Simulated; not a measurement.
# Th4, PBE: a self-consistent calculation at fixed positions

Program: an electronic-structure code (development build), plane waves with its own PAW datasets. The cell is strained, with displaced atoms. It was generated, and needn't be a real material.

## Input

Lengths are in Å, energies in eV and positions fractional. Keys for the starting density, mixing and convergence are left out.

```yaml
crystal:
  lattice:
    - [-2.567951, -0.006721, 2.56049]
    - [2.563048, -5.138243, 2.569029]
    - [2.572172, 5.133925, 2.551269]
  atoms:
    - { symbol: Th, position: [0.982244, 0.995583, 0.01235] }
    - { symbol: Th, position: [0.008201, 0.500525, 0.49211] }
    - { symbol: Th, position: [0.511329, 0.993545, 0.502294] }
    - { symbol: Th, position: [0.496154, 0.486932, 0.994104] }
kpoints:
  mp_grid: { grid: [5, 3, 3], shift: [0.5, 0.0, 0.5] }
magnetization:
  spin_polarized: false
scf:
  occupations: { method: fermi_dirac }
  lower_state_search: "off"
hamiltonian:
  pseudopotentials: { kind: paw }
  xc: pbe
basis:
  ecutwfc: 420
```

## Result

- Free energy: -52934.6086 eV per cell, -13233.6521 eV per atom (its zero depends on the PAW datasets)
- Energy extrapolated to zero smearing: -52934.5047 eV per cell
- Valence electrons: 48
- k-points at the start of the run: 23
- Spin: not polarised

Electrons near each atom are the smooth valence density's integral over a sphere (radii in Å: Th 1.40). The spheres may overlap, only waves up to 11 Å⁻¹ are summed, and the values aren't ionic charges.

| Atom | Electrons |
|---|---|
| Th 1 | 8.60 |
| Th 2 | 8.60 |
| Th 3 | 8.60 |
| Th 4 | 8.60 |

Long-wave Fourier components of the smooth valence density, as its integral over the cell times exp(-iG·r), in electrons:

| h k l | d, Å | Re | Im |
|---|---|---|---|
| 0 1 0 | 5.928 | 0.02 | -0.09 |
| 0 0 1 | 5.921 | -0.02 | -0.67 |
| 0 1 -1 | 5.136 | -0.04 | -0.39 |
| 1 0 0 | 3.626 | -0.03 | 0.57 |
| 0 1 1 | 3.626 | 0.03 | -0.79 |
| 1 0 -1 | 3.099 | -0.06 | 0.99 |
| 0 2 -1 | 3.098 | -0.04 | 0.89 |
| 0 1 -2 | 3.095 | -0.05 | 1.38 |
| 1 -1 0 | 3.094 | 0.01 | 0.75 |
| 1 1 0 | 3.093 | -0.05 | 1.31 |
| 1 0 1 | 3.086 | -0.01 | -0.44 |
| 1 1 -1 | 2.967 | 14.5 | 0.60 |
| 0 2 0 | 2.964 | 14.5 | 1.07 |
| 0 0 2 | 2.960 | 14.4 | -0.04 |

This state isn't known to be the ground state.
